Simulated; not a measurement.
# ClLuO4Hf2, r2SCAN: a self-consistent calculation at fixed positions

Program: an electronic-structure code (development build), plane waves with its own PAW datasets. The cell is a known structure type with other elements put in, then strained and with its atoms displaced. It was generated, and needn't be a real material.

## Input

Lengths are in Å, energies in eV and positions fractional. Keys for the starting density, mixing and convergence are left out.

```yaml
crystal:
  lattice:
    - [3.67948, -0.034771, -0.024976]
    - [-0.034771, 3.580776, 0.055298]
    - [-0.057855, 0.128092, 8.044138]
  atoms:
    - { symbol: Cl, position: [0.037827, 0.999464, 0.50758] }
    - { symbol: Lu, position: [0.004495, 0.991292, 0.989998] }
    - { symbol: O, position: [0.499978, 0.981585, 0.852386] }
    - { symbol: O, position: [0.998676, 0.471546, 0.829765] }
    - { symbol: O, position: [0.517398, 0.036076, 0.138318] }
    - { symbol: O, position: [0.969687, 0.47904, 0.143035] }
    - { symbol: Hf, position: [0.498925, 0.506469, 0.712213] }
    - { symbol: Hf, position: [0.497968, 0.490135, 0.277611] }
kpoints:
  mp_grid: { grid: [5, 5, 3], shift: [0.5, 0.0, 0.5] }
magnetization:
  spin_polarized: false
scf:
  occupations: { method: fermi_dirac }
  lower_state_search: "off"
hamiltonian:
  pseudopotentials: { kind: paw }
  xc: r2scan
total_charge: -1
basis:
  ecutwfc: 500
```

## Result

- Free energy: -49562.4347 eV per cell, -6195.3043 eV per atom (its zero depends on the PAW datasets)
- Energy extrapolated to zero smearing: -49562.3868 eV per cell
- Valence electrons: 109
- k-points at the start of the run: 38
- Spin: not polarised

Electrons near each atom are the smooth valence density's integral over a sphere (radii in Å: Cl 1.28, Lu 1.40, O 0.95, Hf 1.40). The spheres may overlap, only waves up to 11 Å⁻¹ are summed, and the values aren't ionic charges.

| Atom | Electrons |
|---|---|
| Cl 1 | 6.31 |
| Lu 2 | 23.58 |
| O 3 | 5.93 |
| O 4 | 5.94 |
| O 5 | 5.91 |
| O 6 | 5.90 |
| Hf 7 | 24.37 |
| Hf 8 | 24.31 |

Long-wave Fourier components of the smooth valence density, as its integral over the cell times exp(-iG·r), in electrons:

| h k l | d, Å | Re | Im |
|---|---|---|---|
| 0 0 1 | 8.041 | 20.7 | 2.21 |
| 0 0 2 | 4.020 | -18.7 | -1.17 |
| 1 0 0 | 3.679 | -15.9 | -0.38 |
| 0 1 0 | 3.579 | -15.5 | -1.45 |
| 1 0 -1 | 3.362 | 20.4 | -0.55 |
| 1 0 1 | 3.328 | 22.4 | 3.29 |
| 0 1 1 | 3.308 | 19.6 | 1.21 |
| 0 1 -1 | 3.232 | 25.2 | -1.51 |
| 1 0 -2 | 2.732 | 46.3 | -4.35 |
| 0 1 2 | 2.716 | 49.2 | 6.03 |
| 1 0 2 | 2.696 | 48.2 | 2.14 |
| 0 0 3 | 2.680 | 15.2 | 2.39 |
| 0 1 -2 | 2.633 | 49.5 | -2.34 |
| 1 -1 0 | 2.590 | 33.6 | -1.57 |

This state isn't known to be the ground state.
